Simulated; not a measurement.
# KRh2P2, r2SCAN with spin-orbit coupling: a self-consistent calculation at fixed positions

Program: an electronic-structure code (development build), plane waves with its own PAW datasets. The cell is strained, with displaced atoms. It was generated, and needn't be a real material.

## Input

Lengths are in Å, energies in eV and positions fractional. Keys for the starting density, mixing and convergence are left out.

```yaml
crystal:
  lattice:
    - [0.006743, 3.781735, 0.032283]
    - [3.79549, 0.006743, 0.020803]
    - [1.86634, 1.840271, -6.454551]
  atoms:
    - { symbol: K, position: [0.971736, 0.983958, 0.995786] }
    - { symbol: Rh, position: [0.783476, 0.22742, 0.505828] }
    - { symbol: Rh, position: [0.252817, 0.749523, 0.51362] }
    - { symbol: P, position: [0.382393, 0.346559, 0.278679] }
    - { symbol: P, position: [0.62901, 0.629963, 0.743033] }
kpoints:
  mp_grid: { grid: [5, 5, 3], shift: [0.0, 0.5, 0.5] }
magnetization:
  noncollinear: true
  spin_orbit: true
scf:
  occupations: { method: fermi_dirac }
hamiltonian:
  pseudopotentials: { kind: paw_fr }
  xc: r2scan
basis:
  ecutwfc: 500
```

## Result

- Free energy: -15879.8607 eV per cell, -3175.9721 eV per atom (its zero depends on the PAW datasets)
- Energy extrapolated to zero smearing: -15879.8346 eV per cell
- Valence electrons: 53
- k-points at the start of the run: 38
- Spin: spinor wavefunctions, with every site's spin moment under 0.01 μB

Electrons near each atom are the smooth valence density's integral over a sphere (radii in Å: K 1.40, Rh 1.40, P 1.39). The spheres may overlap, only waves up to 11 Å⁻¹ are summed, and the values aren't ionic charges.

| Atom | Electrons |
|---|---|
| K 1 | 7.91 |
| Rh 2 | 16.55 |
| Rh 3 | 16.55 |
| P 4 | 4.73 |
| P 5 | 4.73 |

Long-wave Fourier components of the smooth valence density, as its integral over the cell times exp(-iG·r), in electrons:

| h k l | d, Å | Re | Im |
|---|---|---|---|
| 0 0 1 | 6.480 | -23.7 | 2.13 |
| 0 1 0 | 3.653 | 4.42 | 0.49 |
| 1 0 0 | 3.647 | 4.57 | 0.92 |
| 0 1 1 | 3.632 | 0.01 | 0.70 |
| 1 0 1 | 3.614 | 0.98 | 1.82 |
| 0 0 2 | 3.240 | 23.8 | -1.93 |
| 1 0 -1 | 2.869 | 4.67 | 0.94 |
| 0 1 -1 | 2.867 | 6.46 | 0.61 |
| 0 1 2 | 2.836 | 9.47 | 0.45 |
| 1 0 2 | 2.822 | 8.02 | 0.42 |
| 1 1 1 | 2.683 | -12.2 | 3.26 |
| 1 -1 0 | 2.674 | -11.5 | 3.58 |
| 1 1 0 | 2.497 | 21.7 | 0.38 |
| 1 -1 -1 | 2.476 | 21.4 | -1.98 |

This state isn't known to be the ground state.
